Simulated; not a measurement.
# MoTa2N2, PBE with spin-orbit coupling: a self-consistent calculation at fixed positions

Program: an electronic-structure code (development build), plane waves with its own PAW datasets. The cell is a crystal's, with a point defect. It was generated, and needn't be a real material.

## Input

Lengths are in Å, energies in eV and positions fractional. Keys for the starting density, mixing and convergence are left out.

```yaml
crystal:
  lattice:
    - [3.004936, 0.02708, 0.059705]
    - [0.02708, 3.184434, -0.041103]
    - [0.151152, -0.104059, 7.546784]
  atoms:
    - { symbol: Mo, position: [0.023034, 0.48348, 0.914163] }
    - { symbol: Ta, position: [0.042096, 0.481521, 0.336662] }
    - { symbol: Ta, position: [0.47466, 0.989592, 0.662397] }
    - { symbol: "N", position: [0.983067, 0.512539, 0.626882] }
    - { symbol: "N", position: [0.494697, 0.969342, 0.378459] }
kpoints:
  mp_grid: { grid: [6, 6, 3], shift: [0.0, 0.0, 0.5] }
magnetization:
  noncollinear: true
  spin_orbit: true
scf:
  occupations: { method: fermi_dirac, width: 0.091 }
hamiltonian:
  pseudopotentials: { kind: paw_fr }
  xc: pbe
basis:
  ecutwfc: 420
```

## Result

- Free energy: -25636.1951 eV per cell, -5127.2390 eV per atom (its zero depends on the PAW datasets)
- Energy extrapolated to zero smearing: -25636.1436 eV per cell
- Valence electrons: 50
- k-points at the start of the run: 56
- Spin: spinor wavefunctions, with every site's spin moment under 0.01 μB

Electrons near each atom are the smooth valence density's integral over a sphere (radii in Å: Mo 1.40, Ta 1.40, N 1.02). The spheres may overlap, only waves up to 11 Å⁻¹ are summed, and the values aren't ionic charges.

| Atom | Electrons |
|---|---|
| Mo 1 | 12.51 |
| Ta 2 | 11.29 |
| Ta 3 | 11.60 |
| N 4 | 5.10 |
| N 5 | 5.04 |

Long-wave Fourier components of the smooth valence density, as its integral over the cell times exp(-iG·r), in electrons:

| h k l | d, Å | Re | Im |
|---|---|---|---|
| 0 0 1 | 7.540 | -7.70 | 6.55 |
| 0 0 2 | 3.770 | -3.05 | 8.27 |
| 0 1 0 | 3.183 | -7.93 | -0.22 |
| 1 0 0 | 3.003 | 7.17 | -3.65 |
| 0 1 -1 | 2.962 | -6.18 | -3.56 |
| 0 1 1 | 2.904 | -6.66 | 1.11 |
| 1 0 1 | 2.829 | 5.98 | -1.58 |
| 1 0 -1 | 2.752 | 6.29 | 2.04 |
| 0 0 3 | 2.513 | 13.7 | 6.02 |
| 0 1 -2 | 2.466 | -3.68 | 8.53 |
| 0 1 2 | 2.400 | -1.48 | -8.40 |
| 1 0 2 | 2.396 | 4.17 | 8.57 |
| 1 0 -2 | 2.304 | 0.86 | -6.97 |
| 1 1 0 | 2.204 | -18.1 | -0.74 |

This state isn't known to be the ground state.
